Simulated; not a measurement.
# SnAuY, HSE06 with spin-orbit coupling: a self-consistent calculation at fixed positions

Program: an electronic-structure code (development build), plane waves with its own PAW datasets. The cell is a known structure type with other elements put in, then strained and with its atoms displaced. It was generated, and needn't be a real material.

## Input

Lengths are in Å, energies in eV and positions fractional. Keys for the starting density, mixing and convergence are left out.

```yaml
crystal:
  lattice:
    - [0.118793, 3.431845, 3.456973]
    - [3.551413, 0.001255, 3.574512]
    - [3.411514, 3.409485, 0.141153]
  atoms:
    - { symbol: Sn, position: [0.99922, 0.039073, 0.963764] }
    - { symbol: Au, position: [0.739657, 0.734147, 0.755425] }
    - { symbol: "Y", position: [0.501166, 0.470684, 0.509413] }
kpoints:
  mp_grid: { grid: [3, 3, 3], shift: [0, 0, 0] }
magnetization:
  noncollinear: true
  spin_orbit: true
scf:
  occupations: { method: fermi_dirac }
hamiltonian:
  pseudopotentials: { kind: paw_fr }
  xc: hse06
basis:
  ecutwfc: 420
```

## Result

The hybrid ran on the mesh above. Its free energy and density were then corrected to a 5×5×5 mesh, by adding the change that a PBE run showed between the two meshes.

- Free energy: -23044.8173 eV per cell, -7681.6058 eV per atom (its zero depends on the PAW datasets)
- Valence electrons: 44
- k-points at the start of the run: 14
- Spin: spinor wavefunctions, with every site's spin moment under 0.01 μB

Electrons near each atom are the smooth valence density's integral over a sphere (radii in Å: Sn 1.40, Au 1.40, Y 1.40). The spheres may overlap, only waves up to 11 Å⁻¹ are summed, and the values aren't ionic charges.

| Atom | Electrons |
|---|---|
| Sn 1 | 12.23 |
| Au 2 | 17.96 |
| Y 3 | 8.76 |

Long-wave Fourier components of the smooth valence density, as the integral over the cell of the density times exp(-iG·r), in electrons:

| h k l | d, Å | Re | Im |
|---|---|---|---|
| 1 1 1 | 4.058 | 5.16 | -15.3 |
| 0 1 0 | 4.056 | 1.64 | 10.7 |
| 1 0 0 | 3.875 | 2.30 | 14.2 |
| 0 0 1 | 3.841 | 3.43 | 16.6 |
| 1 1 0 | 3.438 | 1.81 | -3.24 |
| 1 0 1 | 3.420 | 1.71 | 1.31 |
| 0 1 1 | 3.415 | 1.94 | -0.26 |
| 1 2 1 | 2.519 | 20.0 | 1.72 |
| 2 1 1 | 2.433 | 19.7 | 2.19 |
| 1 -1 0 | 2.424 | 19.5 | 0.54 |
| 0 1 -1 | 2.416 | 18.8 | -0.78 |
| 1 1 2 | 2.409 | 19.4 | 2.48 |
| 1 0 -1 | 2.336 | 18.6 | -0.32 |
| 2 2 1 | 2.118 | 0.12 | 4.93 |

This state isn't known to be the ground state.
